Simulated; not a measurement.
# CuS2Na, a composed functional: a self-consistent calculation at fixed positions

Program: an electronic-structure code (development build), plane waves with its own PAW datasets. The cell is a known structure type with other elements put in, at an estimated volume. It was generated, and needn't be a real material.

## Input

Lengths are in Å, energies in eV and positions fractional. Keys for the starting density, mixing and convergence are left out.

```yaml
crystal:
  lattice:
    - [1.65656205, 2.86924871, 0.0]
    - [-1.65656205, 2.86924871, 0.0]
    - [0.0, -1.9128285, 6.93782581]
  atoms:
    - { symbol: Cu, position: [0.0, 0.0, 0.0], spin: 1.0 }
    - { symbol: S, position: [0.61, 0.61, 0.83] }
    - { symbol: Na, position: [0.83, 0.83, 0.49] }
    - { symbol: S, position: [0.4, 0.4, 0.2] }
kpoints:
  mp_grid: { grid: [6, 6, 3], shift: [0, 0, 0] }
magnetization:
  spin_polarized: true
scf:
  occupations: { method: fermi_dirac }
hamiltonian:
  pseudopotentials: { kind: paw }
  xc: { exchange: pbesol, correlation: pbesol, exx: { coeff: 0.316 } }
basis:
  ecutwfc: 420
```

## Result

- Free energy: -9865.9124 eV per cell, -2466.4781 eV per atom (its zero depends on the PAW datasets)
- Energy extrapolated to zero smearing: -9865.9103 eV per cell
- Valence electrons: 40
- k-points at the start of the run: 34
- Spin: collinear
- Total spin moment of the cell: about 2.0 μB

Electrons near each atom are the smooth valence density's integral over a sphere (radii in Å: Cu 1.40, S 1.32, Na 1.40). The spheres may overlap, only waves up to 11 Å⁻¹ are summed, and the values aren't ionic charges. The spin moments are the program's own, from other spheres that don't overlap.

| Atom | Electrons | Spin moment, μB |
|---|---|---|
| Cu 1 | 19.07 | 0.68 |
| S 2 | 5.44 | 0.43 |
| Na 3 | 8.34 | 0.02 |
| S 4 | 5.39 | 0.47 |

Long-wave Fourier components of the smooth valence density, as its integral over the cell times exp(-iG·r), in electrons:

| h k l | d, Å | Re | Im |
|---|---|---|---|
| 0 0 1 | 6.938 | 13.8 | -0.93 |
| 0 0 2 | 3.469 | 17.8 | 1.75 |
| 1 0 0 | 2.842 | 13.5 | 5.86 |
| 1 1 -1 | 2.842 | 13.5 | -5.86 |
| 0 1 0 | 2.842 | 13.5 | 5.86 |
| 1 0 -1 | 2.766 | 11.7 | -5.38 |
| 1 1 0 | 2.766 | 11.7 | 5.38 |
| 0 1 -1 | 2.766 | 11.7 | -5.38 |
| 1 0 1 | 2.513 | 7.52 | -5.18 |
| 0 1 1 | 2.513 | 7.52 | -5.18 |
| 1 1 -2 | 2.513 | 7.52 | 5.18 |
| 1 0 -2 | 2.362 | 19.2 | 5.29 |
| 1 1 1 | 2.362 | 19.2 | -5.29 |
| 0 1 -2 | 2.362 | 19.2 | 5.29 |

This state isn't known to be the ground state.
